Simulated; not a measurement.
# Se4Na4Sr4, r2SCAN: a self-consistent calculation at fixed positions

Program: an electronic-structure code (development build), plane waves with its own PAW datasets. The cell is a known structure type with other elements put in, at an estimated volume. It was generated, and needn't be a real material.

## Input

Lengths are in Å, energies in eV and positions fractional. Keys for the starting density, mixing and convergence are left out.

```yaml
crystal:
  lattice:
    - [7.796364, 0.0, 0.0]
    - [0.0, 4.657706, 0.0]
    - [0.0, 0.0, 8.364919]
  atoms:
    - { symbol: Se, position: [0.2214, 0.25, 0.3956] }
    - { symbol: Se, position: [0.2786, 0.75, 0.8956] }
    - { symbol: Se, position: [0.7214, 0.25, 0.1044] }
    - { symbol: Se, position: [0.7786, 0.75, 0.6044] }
    - { symbol: Na, position: [0.353, 0.25, 0.0757] }
    - { symbol: Na, position: [0.147, 0.75, 0.5757] }
    - { symbol: Na, position: [0.853, 0.25, 0.4243] }
    - { symbol: Na, position: [0.647, 0.75, 0.9243] }
    - { symbol: Sr, position: [0.4867, 0.25, 0.6847] }
    - { symbol: Sr, position: [0.0133, 0.75, 0.1847] }
    - { symbol: Sr, position: [0.9867, 0.25, 0.8153] }
    - { symbol: Sr, position: [0.5133, 0.75, 0.3153] }
kpoints:
  mp_grid: { grid: [3, 4, 2], shift: [0.0, 0.5, 0.5] }
magnetization:
  spin_polarized: false
scf:
  occupations: { method: gaussian, width: 0.0133 }
  lower_state_search: "off"
hamiltonian:
  pseudopotentials: { kind: paw }
  xc: r2scan
basis:
  ecutwfc: 500
```

## Result

- Free energy: -42099.7434 eV per cell, -3508.3119 eV per atom (its zero depends on the PAW datasets)
- Energy extrapolated to zero smearing: -42099.7417 eV per cell
- Valence electrons: 140
- k-points at the start of the run: 4
- Spin: not polarised

Electrons near each atom are the smooth valence density's integral over a sphere (radii in Å: Se 1.40, Na 1.40, Sr 1.40). The spheres may overlap, only waves up to 11 Å⁻¹ are summed, and the values aren't ionic charges.

| Atom | Electrons |
|---|---|
| Se 1 | 15.09 |
| Se 2 | 15.09 |
| Se 3 | 15.09 |
| Se 4 | 15.09 |
| Na 5 | 8.41 |
| Na 6 | 8.41 |
| Na 7 | 8.41 |
| Na 8 | 8.41 |
| Sr 9 | 8.07 |
| Sr 10 | 8.07 |
| Sr 11 | 8.07 |
| Sr 12 | 8.07 |

Long-wave Fourier components of the smooth valence density, as its integral over the cell times exp(-iG·r), in electrons:

| h k l | d, Å | Re | Im |
|---|---|---|---|
| 1 0 1 | 5.703 | -13.0 | 0.00 |
| 1 0 -1 | 5.703 | -13.0 | 0.00 |
| 0 0 2 | 4.183 | 13.6 | 0.00 |
| 0 1 1 | 4.069 | -22.4 | 0.00 |
| 0 1 -1 | 4.069 | 22.4 | 0.00 |
| 2 0 0 | 3.898 | -31.9 | 0.00 |
| 1 0 2 | 3.686 | 26.8 | 0.00 |
| 1 0 -2 | 3.686 | -26.8 | 0.00 |
| 1 1 1 | 3.607 | 18.5 | 0.00 |
| 1 1 -1 | 3.607 | 18.5 | 0.00 |
| 1 -1 1 | 3.607 | -18.5 | 0.00 |
| 1 -1 -1 | 3.607 | -18.5 | 0.00 |
| 2 0 1 | 3.533 | -1.46 | 0.00 |
| 2 0 -1 | 3.533 | 1.46 | 0.00 |

This state isn't known to be the ground state.
